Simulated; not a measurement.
# Be4C2, PBE: a self-consistent calculation at fixed positions

Program: an electronic-structure code (development build), plane waves with its own PAW datasets. The cell is strained, with displaced atoms. It was generated, and needn't be a real material.

## Input

Lengths are in Å, energies in eV and positions fractional. Keys for the starting density, mixing and convergence are left out.

```yaml
crystal:
  lattice:
    - [-2.128188, 0.035105, 2.091594]
    - [2.154505, 0.018252, 2.117911]
    - [-0.016854, 4.387474, 0.053357]
  atoms:
    - { symbol: Be, position: [0.031941, 0.473612, 0.223153] }
    - { symbol: Be, position: [0.516716, 0.98677, 0.769908] }
    - { symbol: Be, position: [0.002152, 0.487919, 0.728247] }
    - { symbol: Be, position: [0.522306, 0.01195, 0.210259] }
    - { symbol: C, position: [0.021342, 0.987819, 0.99264] }
    - { symbol: C, position: [0.491139, 0.484426, 0.504949] }
kpoints:
  mp_grid: { grid: [6, 6, 4], shift: [0.0, 0.5, 0.5] }
magnetization:
  spin_polarized: false
scf:
  occupations: { method: fermi_dirac }
  lower_state_search: "off"
hamiltonian:
  pseudopotentials: { kind: paw }
  xc: pbe
basis:
  ecutwfc: 420
```

## Result

- Free energy: -873.6334 eV per cell, -145.6056 eV per atom (its zero depends on the PAW datasets)
- Energy extrapolated to zero smearing: -873.6329 eV per cell
- Valence electrons: 16
- k-points at the start of the run: 72
- Spin: not polarised

Electrons near each atom are the smooth valence density's integral over a sphere (radii in Å: Be 1.31, C 1.06). The spheres may overlap, only waves up to 11 Å⁻¹ are summed, and the values aren't ionic charges.

| Atom | Electrons |
|---|---|
| Be 1 | 3.21 |
| Be 2 | 3.39 |
| Be 3 | 3.35 |
| Be 4 | 3.29 |
| C 5 | 4.32 |
| C 6 | 4.12 |

Long-wave Fourier components of the smooth valence density, as its integral over the cell times exp(-iG·r), in electrons:

| h k l | d, Å | Re | Im |
|---|---|---|---|
| 0 0 1 | 4.386 | 0.41 | 0.29 |
| 0 1 0 | 3.021 | 0.05 | -0.22 |
| 1 0 0 | 2.983 | 0.00 | -0.47 |
| 0 1 1 | 2.502 | 4.07 | 0.36 |
| 1 0 1 | 2.494 | 3.80 | -0.13 |
| 0 1 -1 | 2.474 | 4.16 | 0.32 |
| 1 0 -1 | 2.440 | 3.73 | -0.14 |
| 0 0 2 | 2.193 | 2.40 | -0.18 |
| 1 -1 0 | 2.141 | 2.26 | -0.24 |
| 1 1 0 | 2.104 | 2.21 | 0.19 |
| 1 -1 1 | 1.930 | 0.00 | -0.13 |
| 1 -1 -1 | 1.918 | -0.05 | -0.26 |
| 1 1 1 | 1.916 | 0.04 | -0.18 |
| 1 1 -1 | 1.879 | 0.00 | -0.32 |

This state isn't known to be the ground state.
